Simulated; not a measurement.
# AgTl2, r2SCAN: a self-consistent calculation at fixed positions

Program: an electronic-structure code (development build), plane waves with its own PAW datasets. The cell is a known structure type with other elements put in, then strained and with its atoms displaced. It was generated, and needn't be a real material.

## Input

Lengths are in Å, energies in eV and positions fractional. Keys for the starting density, mixing and convergence are left out.

```yaml
crystal:
  lattice:
    - [3.893905, 0.014847, 0.030701]
    - [-1.934095, 3.216244, 0.012223]
    - [-1.890897, 1.120821, 6.510376]
  atoms:
    - { symbol: Ag, position: [0.986414, 0.021503, 0.964734] }
    - { symbol: Tl, position: [0.216545, 0.695321, 0.769278] }
    - { symbol: Tl, position: [0.663439, 0.220485, 0.271497] }
kpoints:
  mp_grid: { grid: [5, 6, 3], shift: [0.0, 0.5, 0.5] }
magnetization:
  spin_polarized: false
scf:
  occupations: { method: fermi_dirac }
  lower_state_search: "off"
hamiltonian:
  pseudopotentials: { kind: paw }
  xc: r2scan
basis:
  ecutwfc: 500
```

## Result

- Free energy: -30519.2727 eV per cell, -10173.0909 eV per atom (its zero depends on the PAW datasets)
- Energy extrapolated to zero smearing: -30519.2516 eV per cell
- Valence electrons: 45
- k-points at the start of the run: 45
- Spin: not polarised

Electrons near each atom are the smooth valence density's integral over a sphere (radii in Å: Ag 1.40, Tl 1.40). The spheres may overlap, only waves up to 11 Å⁻¹ are summed, and the values aren't ionic charges.

| Atom | Electrons |
|---|---|
| Ag 1 | 18.42 |
| Tl 2 | 11.53 |
| Tl 3 | 11.25 |

Long-wave Fourier components of the smooth valence density, as its integral over the cell times exp(-iG·r), in electrons:

| h k l | d, Å | Re | Im |
|---|---|---|---|
| 0 0 1 | 6.515 | 16.7 | 3.81 |
| 1 0 0 | 3.308 | 11.1 | 0.21 |
| 1 -1 -1 | 3.272 | 17.1 | 0.86 |
| 0 0 2 | 3.258 | -2.49 | 9.55 |
| 0 1 0 | 3.172 | 11.9 | -2.12 |
| 1 -1 0 | 3.150 | -1.24 | 1.29 |
| 1 0 -1 | 3.143 | 0.44 | -8.71 |
| 0 1 1 | 3.076 | -1.17 | -0.81 |
| 1 0 1 | 2.789 | 23.5 | 6.68 |
| 1 -1 -2 | 2.741 | 22.7 | 1.75 |
| 0 1 -1 | 2.670 | 21.8 | 0.56 |
| 1 -1 1 | 2.537 | 7.23 | 4.77 |
| 1 0 -2 | 2.514 | 11.8 | -2.67 |
| 0 1 2 | 2.507 | 11.3 | 3.31 |

This state isn't known to be the ground state.
